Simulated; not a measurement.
# O10Sr2CsTa3, PBEsol: a self-consistent calculation at fixed positions

Program: an electronic-structure code (development build), plane waves with its own PAW datasets. The cell is strained, with displaced atoms. It was generated, and needn't be a real material.

## Input

Lengths are in Å, energies in eV and positions fractional. Keys for the starting density, mixing and convergence are left out.

```yaml
crystal:
  lattice:
    - [3.84970984, 0.05496125, -0.02535918]
    - [0.05496125, 3.87429802, -0.03327515]
    - [-0.10104583, -0.13258767, 15.48016572]
  atoms:
    - { symbol: O, position: [0.00164101, 0.49810355, 0.25571181] }
    - { symbol: O, position: [0.50517004, 0.9992754, 0.25662183] }
    - { symbol: O, position: [0.99891009, 0.49817575, 0.74286549] }
    - { symbol: O, position: [0.50088623, 0.99845075, 0.74361806] }
    - { symbol: Sr, position: [0.49774355, 0.50136062, 0.14392998] }
    - { symbol: Sr, position: [0.50107943, 0.50052508, 0.85528769] }
    - { symbol: O, position: [0.00327541, 0.00053498, 0.39604952] }
    - { symbol: O, position: [0.00253371, 0.0019023, 0.60428988] }
    - { symbol: Cs, position: [0.49715176, 0.49962851, 0.50103112] }
    - { symbol: Ta, position: [0.0050441, 0.99747075, 0.28339613] }
    - { symbol: Ta, position: [0.99826698, 0.99354397, 0.71685809] }
    - { symbol: O, position: [0.99831057, 0.00069589, 0.12857153] }
    - { symbol: O, position: [0.00298358, 0.00163868, 0.8722351] }
    - { symbol: O, position: [3.678e-05, 0.49465179, 0.99973468] }
    - { symbol: O, position: [0.50266915, 0.00065162, 6.033e-05] }
    - { symbol: Ta, position: [0.00215119, 0.00489703, 0.0001501] }
kpoints:
  mp_grid: { grid: [5, 5, 2], shift: [0.0, 0.0, 0.5] }
magnetization:
  spin_polarized: false
scf:
  occupations: { method: fermi_dirac }
  lower_state_search: "off"
hamiltonian:
  pseudopotentials: { kind: paw }
  xc: pbesol
basis:
  ecutwfc: 420
```

## Result

- Free energy: -47620.0871 eV per cell, -2976.2554 eV per atom (its zero depends on the PAW datasets)
- Energy extrapolated to zero smearing: -47620.0871 eV per cell
- Valence electrons: 128
- k-points at the start of the run: 25
- Spin: not polarised

Electrons near each atom are the smooth valence density's integral over a sphere (radii in Å: O 0.95, Sr 1.40, Cs 1.40, Ta 1.40). The spheres may overlap, only waves up to 11 Å⁻¹ are summed, and the values aren't ionic charges.

| Atom | Electrons |
|---|---|
| O 1 | 5.80 |
| O 2 | 5.81 |
| O 3 | 5.80 |
| O 4 | 5.81 |
| Sr 5 | 8.09 |
| Sr 6 | 8.09 |
| O 7 | 5.76 |
| O 8 | 5.76 |
| Cs 9 | 6.69 |
| Ta 10 | 12.32 |
| Ta 11 | 12.34 |
| O 12 | 5.71 |
| O 13 | 5.71 |
| O 14 | 5.84 |
| O 15 | 5.85 |
| Ta 16 | 12.33 |

Long-wave Fourier components of the smooth valence density, as the integral over the cell of the density times exp(-iG·r), in electrons:

| h k l | d, Å | Re | Im |
|---|---|---|---|
| 0 0 1 | 15.477 | 20.3 | 0.07 |
| 0 0 2 | 7.739 | -15.1 | -0.18 |
| 0 0 3 | 5.159 | 11.6 | 0.05 |
| 0 1 0 | 3.873 | 28.6 | -0.13 |
| 0 0 4 | 3.869 | 24.2 | 0.03 |
| 1 0 0 | 3.848 | 28.6 | -0.37 |
| 0 1 -1 | 3.772 | 0.92 | -0.40 |
| 1 0 -1 | 3.746 | 1.05 | 0.22 |
| 0 1 1 | 3.742 | 0.61 | -0.54 |
| 1 0 1 | 3.724 | 0.47 | 0.12 |
| 0 1 -2 | 3.487 | -5.32 | -0.97 |
| 1 0 -2 | 3.463 | -5.37 | -0.14 |
| 0 1 2 | 3.440 | -5.05 | -0.65 |
| 1 0 2 | 3.428 | -4.95 | -0.17 |

This state isn't known to be the ground state.
